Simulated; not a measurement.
# Tb2Cu2Sb4, PBE: a self-consistent calculation at fixed positions

Program: an electronic-structure code (development build), plane waves with its own PAW datasets. The cell matches entry 1526718 of the Crystallography Open Database, at 1.004 times its volume per atom.

## Input

Lengths are in Å, energies in eV and positions fractional. Keys for the starting density, mixing and convergence are left out.

```yaml
crystal:
  lattice:
    - [4.25807377, 0.0, 0.0]
    - [0.0, 4.25807377, 0.0]
    - [0.0, 0.0, 9.89204858]
  atoms:
    - { symbol: Tb, position: [0.25, 0.25, 0.7448], spin: 6.0 }
    - { symbol: Tb, position: [0.75, 0.75, 0.2552], spin: 6.0 }
    - { symbol: Cu, position: [0.75, 0.25, 0.0], spin: 1.0 }
    - { symbol: Cu, position: [0.25, 0.75, 0.0], spin: 1.0 }
    - { symbol: Sb, position: [0.75, 0.25, 0.5] }
    - { symbol: Sb, position: [0.25, 0.75, 0.5] }
    - { symbol: Sb, position: [0.25, 0.25, 0.1645] }
    - { symbol: Sb, position: [0.75, 0.75, 0.8355] }
kpoints:
  mp_grid: { grid: [4, 4, 2], shift: [0.0, 0.0, 0.5] }
magnetization:
  spin_polarized: true
scf:
  occupations: { method: fermi_dirac }
hamiltonian:
  pseudopotentials: { kind: paw }
  xc: pbe
basis:
  ecutwfc: 420
```

## Result

- Free energy: -59080.9337 eV per cell, -7385.1167 eV per atom (its zero depends on the PAW datasets)
- Energy extrapolated to zero smearing: -59080.7375 eV per cell
- Valence electrons: 136
- k-points at the start of the run: 16 (the crystal's symmetry wasn't imposed)
- Spin: collinear
- Total spin moment of the cell: about 11.6 μB

Electrons near each atom are the smooth valence density's integral over a sphere (radii in Å: Tb 1.40, Cu 1.40, Sb 1.40). The spheres may overlap, only waves up to 11 Å⁻¹ are summed, and the values aren't ionic charges. The spin moments are the program's own, from other spheres that don't overlap.

| Atom | Electrons | Spin moment, μB |
|---|---|---|
| Tb 1 | 16.81 | 5.81 |
| Tb 2 | 16.81 | 5.81 |
| Cu 3 | 18.55 | -0.01 |
| Cu 4 | 18.55 | -0.01 |
| Sb 5 | 13.19 | -0.02 |
| Sb 6 | 13.19 | -0.02 |
| Sb 7 | 13.29 | -0.02 |
| Sb 8 | 13.29 | -0.02 |

Long-wave Fourier components of the smooth valence density, as its integral over the cell times exp(-iG·r), in electrons:

| h k l | d, Å | Re | Im |
|---|---|---|---|
| 0 0 1 | 9.892 | 22.0 | 0.00 |
| 0 0 2 | 4.946 | 16.1 | 0.00 |
| 0 1 1 | 3.911 | 8.94 | 0.00 |
| 0 1 -1 | 3.911 | -8.94 | 0.00 |
| 1 0 1 | 3.911 | 8.94 | 0.00 |
| 1 0 -1 | 3.911 | -8.94 | 0.00 |
| 0 0 3 | 3.297 | -5.39 | 0.00 |
| 0 1 2 | 3.227 | -18.2 | 0.00 |
| 0 1 -2 | 3.227 | 18.2 | 0.00 |
| 1 0 2 | 3.227 | -18.2 | 0.00 |
| 1 0 -2 | 3.227 | 18.2 | 0.00 |
| 1 1 0 | 3.011 | 6.15 | 0.00 |
| 1 -1 0 | 3.011 | -6.15 | 0.00 |
| 1 1 1 | 2.880 | 3.37 | 0.00 |

This state isn't known to be the ground state. An open f shell has many self-consistent states, and a run often ends in a higher one.
